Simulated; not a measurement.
# CB2CeNi2, a composed functional: a self-consistent calculation at fixed positions

Program: an electronic-structure code (development build), plane waves with its own PAW datasets. The cell is a slab in vacuum. It was generated, and needn't be a real material.

## Input

Lengths are in Å, energies in eV and positions fractional. Keys for the starting density, mixing and convergence are left out.

```yaml
crystal:
  lattice:
    - [3.68092, 0.0, 0.0]
    - [-1.989966, -5.908198, 0.0]
    - [0.0, 0.0, 19.63292232]
  atoms:
    - { symbol: C, position: [0.966225, 0.92591, 0.47737222] }
    - { symbol: B, position: [0.825791, 0.669204, 0.44949928] }
    - { symbol: B, position: [0.072886, 0.175922, 0.50116219] }
    - { symbol: Ce, position: [0.407299, 0.822056, 0.56705376] }
    - { symbol: Ni, position: [0.226248, 0.475787, 0.43294625] }
    - { symbol: Ni, position: [0.682529, 0.364532, 0.5233902] }
kpoints:
  mp_grid: { grid: [5, 3, 1], shift: [0.0, 0.0, 0.0] }
magnetization:
  spin_polarized: false
scf:
  occupations: { method: gaussian, width: 0.013 }
  lower_state_search: standard
hamiltonian:
  pseudopotentials: { kind: paw }
  xc: { exchange: r2scan, correlation: pbe }
efield:
  axis: 3
  dipole_correction: true
basis:
  ecutwfc: 500
```

## Result

- Free energy: -18838.0710 eV per cell, -3139.6785 eV per atom (its zero depends on the PAW datasets)
- Energy extrapolated to zero smearing: -18838.0703 eV per cell
- Valence electrons: 58
- k-points at the start of the run: 8
- Spin: not polarised

Electrons near each atom are the smooth valence density's integral over a sphere (radii in Å: C 1.06, B 1.15, Ce 1.40, Ni 1.38). The spheres may overlap, only waves up to 11 Å⁻¹ are summed, and the values aren't ionic charges.

| Atom | Electrons |
|---|---|
| C 1 | 3.93 |
| B 2 | 2.78 |
| B 3 | 2.92 |
| Ce 4 | 9.25 |
| Ni 5 | 17.42 |
| Ni 6 | 17.48 |

Long-wave Fourier components of the smooth valence density, as its integral over the cell times exp(-iG·r), in electrons:

| h k l | d, Å | Re | Im |
|---|---|---|---|
| 0 0 1 | 19.633 | -54.3 | -1.44 |
| 0 0 2 | 9.816 | 44.4 | 2.67 |
| 0 0 3 | 6.544 | -30.7 | -3.28 |
| 0 1 0 | 5.908 | -20.4 | -5.53 |
| 0 1 1 | 5.658 | 17.7 | 12.4 |
| 0 1 -1 | 5.658 | 20.4 | -0.36 |
| 0 1 2 | 5.062 | -13.4 | -18.4 |
| 0 1 -2 | 5.062 | -17.3 | 3.79 |
| 0 0 4 | 4.908 | 16.5 | 2.78 |
| 0 1 3 | 4.385 | 8.80 | 21.7 |
| 0 1 -3 | 4.385 | 11.3 | -4.17 |
| 0 0 5 | 3.927 | -4.29 | -0.86 |
| 0 1 4 | 3.775 | -4.75 | -21.2 |
| 0 1 -4 | 3.775 | -3.55 | 1.79 |

This state isn't known to be the ground state.
